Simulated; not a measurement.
# CaCrO3, a composed functional: a self-consistent calculation at fixed positions

Program: an electronic-structure code (development build), plane waves with its own PAW datasets. The cell is a known structure type with other elements put in, at an estimated volume. It was generated, and needn't be a real material.

## Input

Lengths are in Å, energies in eV and positions fractional. Keys for the starting density, mixing and convergence are left out.

```yaml
crystal:
  lattice:
    - [3.82665658, 0.0, 0.0]
    - [0.0, 3.82665658, 0.0]
    - [0.0, 0.0, 3.82665658]
  atoms:
    - { symbol: Ca, position: [0.0, 0.0, 0.0] }
    - { symbol: Cr, position: [0.5, 0.5, 0.5] }
    - { symbol: O, position: [0.0, 0.5, 0.5] }
    - { symbol: O, position: [0.5, 0.0, 0.5] }
    - { symbol: O, position: [0.5, 0.5, 0.0] }
kpoints:
  mp_grid: { grid: [5, 5, 5], shift: [0.5, 0.5, 0.5] }
magnetization:
  spin_polarized: false
scf:
  occupations: { method: fermi_dirac }
  lower_state_search: "off"
hamiltonian:
  pseudopotentials: { kind: paw }
  xc:
    exchange: { pbe: { weight: 1.0, kappa: 0.841, mu: 0.2007 } }
    correlation: lda
basis:
  ecutwfc: 420
```

## Result

- Free energy: -6956.8815 eV per cell, -1391.3763 eV per atom (its zero depends on the PAW datasets)
- Energy extrapolated to zero smearing: -6956.8003 eV per cell
- Valence electrons: 42
- k-points at the start of the run: 10
- Spin: not polarised

Electrons near each atom are the smooth valence density's integral over a sphere (radii in Å: Ca 1.40, Cr 1.40, O 0.95). The spheres may overlap, only waves up to 11 Å⁻¹ are summed, and the values aren't ionic charges.

| Atom | Electrons |
|---|---|
| Ca 1 | 8.35 |
| Cr 2 | 14.65 |
| O 3 | 5.73 |
| O 4 | 5.73 |
| O 5 | 5.73 |

Long-wave Fourier components of the smooth valence density, as the integral over the cell of the density times exp(-iG·r), in electrons:

| h k l | d, Å | Re | Im |
|---|---|---|---|
| 0 0 1 | 3.827 | -8.98 | 0.00 |
| 0 1 0 | 3.827 | -8.98 | 0.00 |
| 1 0 0 | 3.827 | -8.98 | 0.00 |
| 0 1 1 | 2.706 | 9.50 | 0.00 |
| 0 1 -1 | 2.706 | 9.50 | 0.00 |
| 1 0 1 | 2.706 | 9.50 | 0.00 |
| 1 0 -1 | 2.706 | 9.50 | 0.00 |
| 1 1 0 | 2.706 | 9.50 | 0.00 |
| 1 -1 0 | 2.706 | 9.50 | 0.00 |
| 1 1 1 | 2.209 | 7.24 | 0.00 |
| 1 1 -1 | 2.209 | 7.24 | 0.00 |
| 1 -1 1 | 2.209 | 7.24 | 0.00 |
| 1 -1 -1 | 2.209 | 7.24 | 0.00 |
| 0 0 2 | 1.913 | 18.1 | 0.00 |

This state isn't known to be the ground state. Spin polarisation was switched off, and a magnetic state may lie much lower.
